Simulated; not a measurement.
# Rh2Cr2, a composed functional: a self-consistent calculation at fixed positions

Program: an electronic-structure code (development build), plane waves with its own PAW datasets. The cell is a slab in vacuum. It was generated, and needn't be a real material.

## Input

Lengths are in Å, energies in eV and positions fractional. Keys for the starting density, mixing and convergence are left out.

```yaml
crystal:
  lattice:
    - [3.50373, 0.0, 0.0]
    - [0.135519, 4.85532, 0.0]
    - [0.0, 0.0, 19.08582884]
  atoms:
    - { symbol: Rh, position: [0.386025, 0.004721, 0.55185887] }
    - { symbol: Rh, position: [0.38366, 0.50178, 0.55464339] }
    - { symbol: Cr, position: [0.420892, 0.747995, 0.44535661] }
    - { symbol: Cr, position: [0.90627, 0.263099, 0.49867037] }
kpoints:
  mp_grid: { grid: [5, 4, 1], shift: [0.5, 0.5, 0.0] }
magnetization:
  spin_polarized: false
scf:
  occupations: { method: cold, width: 0.0188 }
  lower_state_search: "off"
hamiltonian:
  pseudopotentials: { kind: paw }
  xc: { exchange: { slater: 0.48, rpw86: 0.52 }, correlation: pbe }
efield:
  axis: 3
  dipole_correction: true
basis:
  ecutwfc: 420
```

## Result

- Free energy: -19377.7332 eV per cell, -4844.4333 eV per atom (its zero depends on the PAW datasets)
- Energy extrapolated to zero smearing: -19377.7338 eV per cell
- Valence electrons: 62
- k-points at the start of the run: 10
- Spin: not polarised

Electrons near each atom are the smooth valence density's integral over a sphere (radii in Å: Rh 1.40, Cr 1.40). The spheres may overlap, only waves up to 11 Å⁻¹ are summed, and the values aren't ionic charges.

| Atom | Electrons |
|---|---|
| Rh 1 | 16.48 |
| Rh 2 | 16.49 |
| Cr 3 | 13.04 |
| Cr 4 | 13.59 |

Long-wave Fourier components of the smooth valence density, as its integral over the cell times exp(-iG·r), in electrons:

| h k l | d, Å | Re | Im |
|---|---|---|---|
| 0 0 1 | 19.086 | -58.5 | 6.27 |
| 0 0 2 | 9.543 | 49.0 | -11.4 |
| 0 0 3 | 6.362 | -35.5 | 14.5 |
| 0 1 0 | 4.855 | -1.12 | -0.33 |
| 0 0 4 | 4.771 | 20.7 | -15.3 |
| 0 1 1 | 4.705 | 4.82 | 0.79 |
| 0 1 -1 | 4.705 | -2.78 | 1.12 |
| 0 1 2 | 4.327 | -7.75 | -2.44 |
| 0 1 -2 | 4.327 | 6.23 | -2.95 |
| 0 1 3 | 3.860 | 9.50 | 4.97 |
| 0 1 -3 | 3.860 | -8.68 | 5.41 |
| 0 0 5 | 3.817 | -6.93 | 14.0 |
| 1 0 0 | 3.502 | -18.2 | -14.9 |
| 1 0 1 | 3.445 | 20.1 | 10.7 |

This state isn't known to be the ground state.
